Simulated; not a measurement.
# Cu3NbS4, a composed functional: a self-consistent calculation at fixed positions

Program: an electronic-structure code (development build), plane waves with its own PAW datasets. The cell is a known structure type with other elements put in, then strained and with its atoms displaced. It was generated, and needn't be a real material.

## Input

Lengths are in Å, energies in eV and positions fractional. Keys for the starting density, mixing and convergence are left out.

```yaml
crystal:
  lattice:
    - [5.532299, -0.071267, -0.100186]
    - [-0.071267, 5.512709, 0.092813]
    - [-0.100186, 0.092813, 5.210171]
  atoms:
    - { symbol: Cu, position: [0.007751, 0.490774, 0.507431] }
    - { symbol: Cu, position: [0.495044, 0.00223, 0.490742] }
    - { symbol: Cu, position: [0.502159, 0.488163, 0.00224] }
    - { symbol: Nb, position: [0.499388, 0.49686, 0.490023] }
    - { symbol: S, position: [0.256964, 0.2521, 0.253027] }
    - { symbol: S, position: [0.25458, 0.737868, 0.727513] }
    - { symbol: S, position: [0.749433, 0.750304, 0.265727] }
    - { symbol: S, position: [0.748692, 0.257256, 0.741974] }
kpoints:
  mp_grid: { grid: [3, 3, 4], shift: [0.0, 0.5, 0.0] }
magnetization:
  spin_polarized: false
scf:
  occupations: { method: cold, width: 0.2443 }
  lower_state_search: "off"
hamiltonian:
  pseudopotentials: { kind: paw }
  xc: { exchange: r2scan, correlation: pbe }
basis:
  ecutwfc: 500
```

## Result

- Free energy: -28083.9460 eV per cell, -3510.4933 eV per atom (its zero depends on the PAW datasets)
- Energy extrapolated to zero smearing: -28083.9460 eV per cell
- Valence electrons: 94
- k-points at the start of the run: 19
- Spin: not polarised

Electrons near each atom are the smooth valence density's integral over a sphere (radii in Å: Cu 1.40, Nb 1.40, S 1.32). The spheres may overlap, only waves up to 11 Å⁻¹ are summed, and the values aren't ionic charges.

| Atom | Electrons |
|---|---|
| Cu 1 | 18.89 |
| Cu 2 | 18.85 |
| Cu 3 | 18.86 |
| Nb 4 | 11.93 |
| S 5 | 5.62 |
| S 6 | 5.55 |
| S 7 | 5.53 |
| S 8 | 5.56 |

Long-wave Fourier components of the smooth valence density, as the integral over the cell of the density times exp(-iG·r), in electrons:

| h k l | d, Å | Re | Im |
|---|---|---|---|
| 1 0 0 | 5.528 | -28.1 | -1.18 |
| 0 1 0 | 5.509 | -28.3 | -2.73 |
| 0 0 1 | 5.205 | -28.6 | -1.09 |
| 1 -1 0 | 3.951 | -7.37 | -0.48 |
| 1 0 -1 | 3.861 | -7.42 | -0.93 |
| 1 1 0 | 3.855 | -7.50 | 1.01 |
| 0 1 1 | 3.849 | -7.39 | -1.79 |
| 1 0 1 | 3.722 | -7.55 | 4.01 |
| 0 1 -1 | 3.721 | -7.49 | 0.83 |
| 1 -1 -1 | 3.227 | 38.2 | 10.1 |
| 1 1 -1 | 3.100 | 36.9 | -9.43 |
| 1 1 1 | 3.095 | 37.2 | 11.6 |
| 1 -1 1 | 3.073 | 36.9 | -13.4 |
| 2 0 0 | 2.764 | 39.2 | -0.54 |

This state isn't known to be the ground state.
